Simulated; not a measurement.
# BiN2Th2, PBE: a self-consistent calculation at fixed positions

Program: an electronic-structure code (development build), plane waves with its own PAW datasets. The cell is strained, with displaced atoms. It was generated, and needn't be a real material.

## Input

Lengths are in Å, energies in eV and positions fractional. Keys for the starting density, mixing and convergence are left out.

```yaml
crystal:
  lattice:
    - [-0.004174, 4.037264, 0.060161]
    - [4.153049, -0.004174, 0.012171]
    - [2.054097, 1.916007, -6.870713]
  atoms:
    - { symbol: Bi, position: [0.021924, 0.986188, 0.987304] }
    - { symbol: "N", position: [0.255407, 0.770668, 0.497942] }
    - { symbol: "N", position: [0.795571, 0.196107, 0.474563] }
    - { symbol: Th, position: [0.361031, 0.357367, 0.299323] }
    - { symbol: Th, position: [0.677617, 0.639462, 0.66657] }
kpoints:
  mp_grid: { grid: [5, 5, 3], shift: [0.5, 0.0, 0.5] }
magnetization:
  spin_polarized: false
scf:
  occupations: { method: fermi_dirac }
  lower_state_search: "off"
hamiltonian:
  pseudopotentials: { kind: paw }
  xc: pbe
basis:
  ecutwfc: 420
```

## Result

- Free energy: -39638.3725 eV per cell, -7927.6745 eV per atom (its zero depends on the PAW datasets)
- Energy extrapolated to zero smearing: -39638.3376 eV per cell
- Valence electrons: 49
- k-points at the start of the run: 38
- Spin: not polarised

Electrons near each atom are the smooth valence density's integral over a sphere (radii in Å: Bi 1.40, N 1.02, Th 1.40). The spheres may overlap, only waves up to 11 Å⁻¹ are summed, and the values aren't ionic charges.

| Atom | Electrons |
|---|---|
| Bi 1 | 12.91 |
| N 2 | 4.89 |
| N 3 | 4.89 |
| Th 4 | 8.60 |
| Th 5 | 8.65 |

Long-wave Fourier components of the smooth valence density, as the integral over the cell of the density times exp(-iG·r), in electrons:

| h k l | d, Å | Re | Im |
|---|---|---|---|
| 0 0 1 | 6.904 | -4.08 | -0.59 |
| 0 1 0 | 3.983 | 4.49 | 1.02 |
| 0 1 1 | 3.970 | 2.19 | 0.58 |
| 1 0 0 | 3.905 | 4.72 | -0.78 |
| 1 0 1 | 3.844 | 3.28 | -0.47 |
| 0 0 2 | 3.452 | 10.1 | 1.35 |
| 0 1 -1 | 3.093 | 14.9 | -0.73 |
| 1 0 -1 | 3.080 | 14.4 | -3.22 |
| 0 1 2 | 3.074 | 18.3 | 4.51 |
| 1 0 2 | 2.991 | 15.2 | 0.87 |
| 1 -1 0 | 2.897 | 8.28 | -0.93 |
| 1 1 1 | 2.891 | 7.96 | -0.02 |
| 1 1 0 | 2.691 | 11.4 | -0.50 |
| 1 -1 -1 | 2.688 | 9.05 | -3.36 |

This state isn't known to be the ground state.
